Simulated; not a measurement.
# Co2Ga4Te2AgSb, r2SCAN +U: a self-consistent calculation at fixed positions

Program: an electronic-structure code (development build), plane waves with its own PAW datasets. The cell is a stack of two films. It was generated, and needn't be a real material.

## Input

Lengths are in Å, energies in eV and positions fractional. Keys for the starting density, mixing and convergence are left out.

```yaml
crystal:
  lattice:
    - [4.580436, 0.018186, -0.119408]
    - [-2.129324, 4.045369, 0.028908]
    - [-0.31036, -0.079546, 11.963369]
  atoms:
    - { symbol: Co, position: [0.710952, 0.494292, 0.257559] }
    - { symbol: Co, position: [0.221686, 0.988797, 0.260252] }
    - { symbol: Ga, position: [0.222379, 0.4873, 0.187014] }
    - { symbol: Ga, position: [0.889366, 0.839522, 0.063538] }
    - { symbol: Ga, position: [0.717753, 0.980058, 0.325064] }
    - { symbol: Ga, position: [0.555633, 0.139903, 0.060069] }
    - { symbol: Te, position: [0.619851, 0.902475, 0.625133] }
    - { symbol: Te, position: [0.971662, 0.568246, 0.889821] }
    - { symbol: Ag, position: [0.946237, 0.582879, 0.499241] }
    - { symbol: Sb, position: [0.283522, 0.241658, 0.763946] }
kpoints:
  mp_grid: { grid: [5, 5, 2], shift: [0.0, 0.0, 0.0] }
magnetization:
  spin_polarized: false
scf:
  occupations: { method: fermi_dirac, width: 0.1382 }
  lower_state_search: "off"
hamiltonian:
  pseudopotentials: { kind: paw }
  xc: r2scan
  hubbard:
    projectors: all-electron-ortho-atomic
    sites: [{ species: Co, l: d, u_eff: 4.46 }]
basis:
  ecutwfc: 500
```

## Result

- Free energy: -53508.0954 eV per cell, -5350.8095 eV per atom (its zero depends on the PAW datasets)
- Energy extrapolated to zero smearing: -53507.9799 eV per cell
- Valence electrons: 152
- k-points at the start of the run: 26
- Spin: not polarised

Electrons near each atom are the smooth valence density's integral over a sphere (radii in Å: Co 1.39, Ga 1.40, Te 1.40, Ag 1.40, Sb 1.40). The spheres may overlap, only waves up to 11 Å⁻¹ are summed, and the values aren't ionic charges.

| Atom | Electrons |
|---|---|
| Co 1 | 16.93 |
| Co 2 | 16.82 |
| Ga 3 | 12.12 |
| Ga 4 | 12.12 |
| Ga 5 | 12.06 |
| Ga 6 | 11.96 |
| Te 7 | 14.05 |
| Te 8 | 14.16 |
| Ag 9 | 17.87 |
| Sb 10 | 12.91 |

Eigenvalues of the Hubbard occupation matrices (for one spin):

- Co 1 3d: 0.55 0.84 0.86 0.90 0.91
- Co 2 3d: 0.32 0.88 0.91 0.92 0.95

Long-wave Fourier components of the smooth valence density, as its integral over the cell times exp(-iG·r), in electrons:

| h k l | d, Å | Re | Im |
|---|---|---|---|
| 0 0 1 | 11.950 | 4.37 | -30.8 |
| 0 0 2 | 5.975 | -22.6 | -9.50 |
| 1 0 0 | 4.058 | 11.7 | 14.4 |
| 0 1 0 | 4.053 | -1.39 | 9.93 |
| 0 0 3 | 3.983 | -1.52 | 22.2 |
| 1 -1 0 | 3.911 | -7.40 | -25.1 |
| 1 0 -1 | 3.905 | -6.56 | -9.23 |
| 0 1 -1 | 3.854 | -3.43 | -6.02 |
| 0 1 1 | 3.824 | 4.96 | -12.8 |
| 1 0 1 | 3.783 | 6.99 | -7.80 |
| 1 -1 -1 | 3.759 | 18.8 | -7.71 |
| 1 -1 1 | 3.676 | -7.90 | -9.17 |
| 1 0 -2 | 3.441 | 16.7 | 6.64 |
| 0 1 -2 | 3.375 | -7.23 | 27.3 |

This state isn't known to be the ground state.
